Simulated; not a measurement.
# F6PdCs2, a composed functional: a self-consistent calculation at fixed positions

Program: an electronic-structure code (development build), plane waves with its own PAW datasets. The cell matches entry 1541580 of the Crystallography Open Database, at 1.012 times its volume per atom.

## Input

Lengths are in Å, energies in eV and positions fractional. Keys for the starting density, mixing and convergence are left out.

```yaml
crystal:
  lattice:
    - [0.0, 4.518299, 4.518299]
    - [4.518299, 0.0, 4.518299]
    - [4.518299, 4.518299, 0.0]
  atoms:
    - { symbol: F, position: [0.79, 0.21, 0.21] }
    - { symbol: F, position: [0.21, 0.79, 0.21] }
    - { symbol: F, position: [0.21, 0.79, 0.79] }
    - { symbol: F, position: [0.79, 0.21, 0.79] }
    - { symbol: F, position: [0.21, 0.21, 0.79] }
    - { symbol: F, position: [0.79, 0.79, 0.21] }
    - { symbol: Pd, position: [0.0, 0.0, 0.0] }
    - { symbol: Cs, position: [0.25, 0.25, 0.25] }
    - { symbol: Cs, position: [0.75, 0.75, 0.75] }
kpoints:
  mp_grid: { grid: [4, 4, 4], shift: [0.0, 0.0, 0.0] }
magnetization:
  spin_polarized: false
scf:
  occupations: { method: fermi_dirac, width: 0.0904 }
  lower_state_search: "off"
hamiltonian:
  pseudopotentials: { kind: paw }
  xc: { exchange: rpbe, correlation: pbe }
basis:
  ecutwfc: 420
```

## Result

- Free energy: -23206.4619 eV per cell, -2578.4958 eV per atom (its zero depends on the PAW datasets)
- Energy extrapolated to zero smearing: -23206.4619 eV per cell
- Valence electrons: 78
- k-points at the start of the run: 8
- Spin: not polarised

Electrons near each atom are the smooth valence density's integral over a sphere (radii in Å: F 0.96, Pd 1.40, Cs 1.40). The spheres may overlap, only waves up to 11 Å⁻¹ are summed, and the values aren't ionic charges.

| Atom | Electrons |
|---|---|
| F 1 | 6.71 |
| F 2 | 6.71 |
| F 3 | 6.71 |
| F 4 | 6.71 |
| F 5 | 6.71 |
| F 6 | 6.71 |
| Pd 7 | 18.36 |
| Cs 8 | 6.71 |
| Cs 9 | 6.71 |

Long-wave Fourier components of the smooth valence density, as its integral over the cell times exp(-iG·r), in electrons:

| h k l | d, Å | Re | Im |
|---|---|---|---|
| 0 0 1 | 5.217 | 24.7 | 0.00 |
| 0 1 0 | 5.217 | 24.7 | 0.00 |
| 1 0 0 | 5.217 | 24.7 | 0.00 |
| 1 1 1 | 5.217 | 24.7 | 0.00 |
| 0 1 1 | 4.518 | 17.9 | 0.00 |
| 1 0 1 | 4.518 | 17.9 | 0.00 |
| 1 1 0 | 4.518 | 17.9 | 0.00 |
| 0 1 -1 | 3.195 | 10.1 | 0.00 |
| 1 0 -1 | 3.195 | 10.1 | 0.00 |
| 1 1 2 | 3.195 | 10.1 | 0.00 |
| 1 2 1 | 3.195 | 10.1 | 0.00 |
| 1 -1 0 | 3.195 | 10.1 | 0.00 |
| 2 1 1 | 3.195 | 10.1 | 0.00 |
| 0 1 2 | 2.725 | 8.51 | 0.00 |

This state isn't known to be the ground state.
